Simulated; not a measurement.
# DyNi2B2, a composed functional +U: a self-consistent calculation at fixed positions

Program: an electronic-structure code (development build), plane waves with its own PAW datasets. The cell is a crystal's, with a point defect. It was generated, and needn't be a real material.

## Input

Lengths are in Å, energies in eV and positions fractional. Keys for the starting density, mixing and convergence are left out.

```yaml
crystal:
  lattice:
    - [-0.025851, 3.601698, -0.097053]
    - [3.696336, -0.025851, -0.03963]
    - [1.883179, 1.905321, -4.670793]
  atoms:
    - { symbol: Dy, position: [0.749053, 0.257263, 0.506718] }
    - { symbol: Ni, position: [0.247106, 0.763041, 0.490161] }
    - { symbol: Ni, position: [0.013429, 0.979481, 0.0023] }
    - { symbol: B, position: [0.396611, 0.393546, 0.213778] }
    - { symbol: B, position: [0.624468, 0.611498, 0.769468] }
kpoints:
  mp_grid: { grid: [6, 5, 4], shift: [0.5, 0.0, 0.0] }
magnetization:
  spin_polarized: false
scf:
  occupations: { method: fermi_dirac }
hamiltonian:
  pseudopotentials: { kind: paw }
  xc: { exchange: slater, correlation: vwn5 }
  hubbard:
    projectors: all-electron-ortho-atomic
    sites:
      - { species: Dy, l: f, u_eff: 3.86 }
      - { species: Ni, l: d, u_eff: 3.03 }
basis:
  ecutwfc: 420
```

## Result

- Free energy: -22224.6735 eV per cell, -4444.9347 eV per atom (its zero depends on the PAW datasets)
- Energy extrapolated to zero smearing: -22224.6049 eV per cell
- Valence electrons: 62
- k-points at the start of the run: 60
- Spin: not polarised

Electrons near each atom are the smooth valence density's integral over a sphere (radii in Å: Dy 1.40, Ni 1.38, B 1.15). The spheres may overlap, only waves up to 11 Å⁻¹ are summed, and the values aren't ionic charges.

| Atom | Electrons |
|---|---|
| Dy 1 | 18.74 |
| Ni 2 | 18.12 |
| Ni 3 | 17.32 |
| B 4 | 2.69 |
| B 5 | 2.76 |

Eigenvalues of the Hubbard occupation matrices (for one spin):

- Dy 1 4f: 0.02 0.02 0.92 0.96 0.96 0.97 0.97
- Ni 2 3d: 0.82 0.84 0.86 0.93 0.95
- Ni 3 3d: 0.83 0.88 0.88 0.92 0.95

Long-wave Fourier components of the smooth valence density, as its integral over the cell times exp(-iG·r), in electrons:

| h k l | d, Å | Re | Im |
|---|---|---|---|
| 0 0 1 | 4.597 | -15.3 | -0.49 |
| 0 1 1 | 3.455 | 12.9 | 0.95 |
| 1 0 1 | 3.412 | 10.2 | -0.83 |
| 0 1 0 | 3.403 | 12.4 | 2.48 |
| 1 0 0 | 3.292 | 12.1 | -1.75 |
| 1 -1 0 | 2.597 | -9.44 | -4.65 |
| 1 1 1 | 2.559 | -9.12 | 1.25 |
| 1 0 2 | 2.396 | 15.4 | -2.70 |
| 0 1 2 | 2.385 | 11.0 | 2.79 |
| 0 1 -1 | 2.334 | 10.9 | 0.29 |
| 0 0 2 | 2.298 | 32.1 | 0.10 |
| 1 1 2 | 2.287 | 33.4 | -0.34 |
| 1 -1 1 | 2.284 | 33.0 | -0.67 |
| 1 0 -1 | 2.275 | 13.4 | 0.65 |

This state isn't known to be the ground state.
